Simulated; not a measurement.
# Cd3HgS4, a composed functional: a self-consistent calculation at fixed positions

Program: an electronic-structure code (development build), plane waves with its own PAW datasets. The cell is a crystal's, with a point defect. It was generated, and needn't be a real material.

## Input

Lengths are in Å, energies in eV and positions fractional. Keys for the starting density, mixing and convergence are left out.

```yaml
crystal:
  lattice:
    - [-5.9316, 0.227667, -0.058082]
    - [0.058082, -0.24658, 5.754282]
    - [2.767174, 5.642914, 2.659602]
  atoms:
    - { symbol: Cd, position: [0.993623, 0.988721, 0.010926] }
    - { symbol: Hg, position: [0.512059, 0.488834, 0.011052] }
    - { symbol: Cd, position: [0.750179, 0.736167, 0.50594] }
    - { symbol: Cd, position: [0.245276, 0.257729, 0.488884] }
    - { symbol: S, position: [0.879099, 0.131653, 0.271231] }
    - { symbol: S, position: [0.384866, 0.62994, 0.240108] }
    - { symbol: S, position: [0.623534, 0.882142, 0.746297] }
    - { symbol: S, position: [0.121772, 0.379817, 0.74661] }
kpoints:
  mp_grid: { grid: [4, 4, 3], shift: [0.5, 0.0, 0.0] }
magnetization:
  spin_polarized: false
scf:
  occupations: { method: fermi_dirac }
hamiltonian:
  pseudopotentials: { kind: paw }
  xc:
    exchange: { pbe: { weight: 1.0, kappa: 0.498, mu: 0.1685 } }
    correlation: { lda: 1.0 }
basis:
  ecutwfc: 420
```

## Result

- Free energy: -42227.1078 eV per cell, -5278.3885 eV per atom (its zero depends on the PAW datasets)
- Energy extrapolated to zero smearing: -42227.1074 eV per cell
- Valence electrons: 104
- k-points at the start of the run: 24
- Spin: not polarised

Electrons near each atom are the smooth valence density's integral over a sphere (radii in Å: Cd 1.40, Hg 1.40, S 1.32). The spheres may overlap, only waves up to 11 Å⁻¹ are summed, and the values aren't ionic charges.

| Atom | Electrons |
|---|---|
| Cd 1 | 18.73 |
| Hg 2 | 18.67 |
| Cd 3 | 18.81 |
| Cd 4 | 18.83 |
| S 5 | 5.42 |
| S 6 | 5.45 |
| S 7 | 5.38 |
| S 8 | 5.36 |

Long-wave Fourier components of the smooth valence density, as its integral over the cell times exp(-iG·r), in electrons:

| h k l | d, Å | Re | Im |
|---|---|---|---|
| 0 0 1 | 5.851 | -0.90 | -2.89 |
| 1 0 0 | 5.450 | 0.84 | 2.16 |
| 0 1 0 | 5.331 | -1.96 | -0.10 |
| 1 0 -1 | 5.127 | 0.86 | 1.16 |
| 0 1 1 | 4.990 | 0.30 | 0.78 |
| 1 -1 -1 | 4.151 | -0.55 | 0.11 |
| 1 1 0 | 4.089 | -0.66 | 0.16 |
| 1 -1 0 | 3.583 | 58.3 | 11.2 |
| 1 0 1 | 3.377 | -1.45 | 1.21 |
| 1 1 -1 | 3.363 | 57.0 | 16.6 |
| 0 1 -1 | 3.359 | 3.87 | 0.49 |
| 1 1 1 | 3.341 | 55.8 | -11.5 |
| 1 -1 -2 | 3.217 | 55.6 | -11.4 |
| 1 0 -2 | 3.149 | -0.99 | 0.84 |

This state isn't known to be the ground state.
